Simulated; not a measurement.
# Mo4N2, r2SCAN: a self-consistent calculation at fixed positions

Program: an electronic-structure code (development build), plane waves with its own PAW datasets. The cell matches entry 1541975 of the Crystallography Open Database, at 1.040 times its volume per atom.

## Input

Lengths are in Å, energies in eV and positions fractional. Keys for the starting density, mixing and convergence are left out.

```yaml
crystal:
  lattice:
    - [0.0, 4.255747, 0.0]
    - [4.255747, 0.0, 0.0]
    - [2.127873, 2.127873, -4.053092]
  atoms:
    - { symbol: Mo, position: [0.258, 0.258, 0.484] }
    - { symbol: Mo, position: [0.008, 0.508, 0.984] }
    - { symbol: Mo, position: [0.492, 0.992, 0.016] }
    - { symbol: Mo, position: [0.742, 0.742, 0.516] }
    - { symbol: "N", position: [0.0, 0.0, 0.0] }
    - { symbol: "N", position: [0.75, 0.25, 0.5] }
kpoints:
  mp_grid: { grid: [5, 5, 5], shift: [0.0, 0.0, 0.5] }
magnetization:
  spin_polarized: false
scf:
  occupations: { method: fermi_dirac }
  lower_state_search: "off"
hamiltonian:
  pseudopotentials: { kind: paw }
  xc: r2scan
basis:
  ecutwfc: 500
```

## Result

- Free energy: -20641.9325 eV per cell, -3440.3221 eV per atom (its zero depends on the PAW datasets)
- Energy extrapolated to zero smearing: -20641.8650 eV per cell
- Valence electrons: 66
- k-points at the start of the run: 18
- Spin: not polarised

Electrons near each atom are the smooth valence density's integral over a sphere (radii in Å: Mo 1.40, N 1.02). The spheres may overlap, only waves up to 11 Å⁻¹ are summed, and the values aren't ionic charges.

| Atom | Electrons |
|---|---|
| Mo 1 | 12.94 |
| Mo 2 | 12.94 |
| Mo 3 | 12.94 |
| Mo 4 | 12.94 |
| N 5 | 5.21 |
| N 6 | 5.21 |

Long-wave Fourier components of the smooth valence density, as its integral over the cell times exp(-iG·r), in electrons:

| h k l | d, Å | Re | Im |
|---|---|---|---|
| 0 1 0 | 3.768 | 2.79 | -2.79 |
| 0 1 1 | 3.768 | 2.79 | 2.79 |
| 1 0 0 | 3.768 | 2.79 | 2.79 |
| 1 0 1 | 3.768 | 2.79 | -2.79 |
| 1 1 0 | 2.416 | -17.9 | 0.00 |
| 1 1 2 | 2.416 | -17.9 | 0.00 |
| 1 -1 1 | 2.416 | -17.9 | 0.00 |
| 1 -1 -1 | 2.416 | -17.9 | 0.00 |
| 0 1 -1 | 2.281 | 4.07 | 4.07 |
| 1 0 -1 | 2.281 | 4.07 | -4.07 |
| 0 1 2 | 2.281 | 4.07 | -4.07 |
| 1 0 2 | 2.281 | 4.07 | 4.07 |
| 0 2 1 | 2.128 | 23.9 | 0.00 |
| 2 0 1 | 2.128 | 23.9 | 0.00 |

This state isn't known to be the ground state.
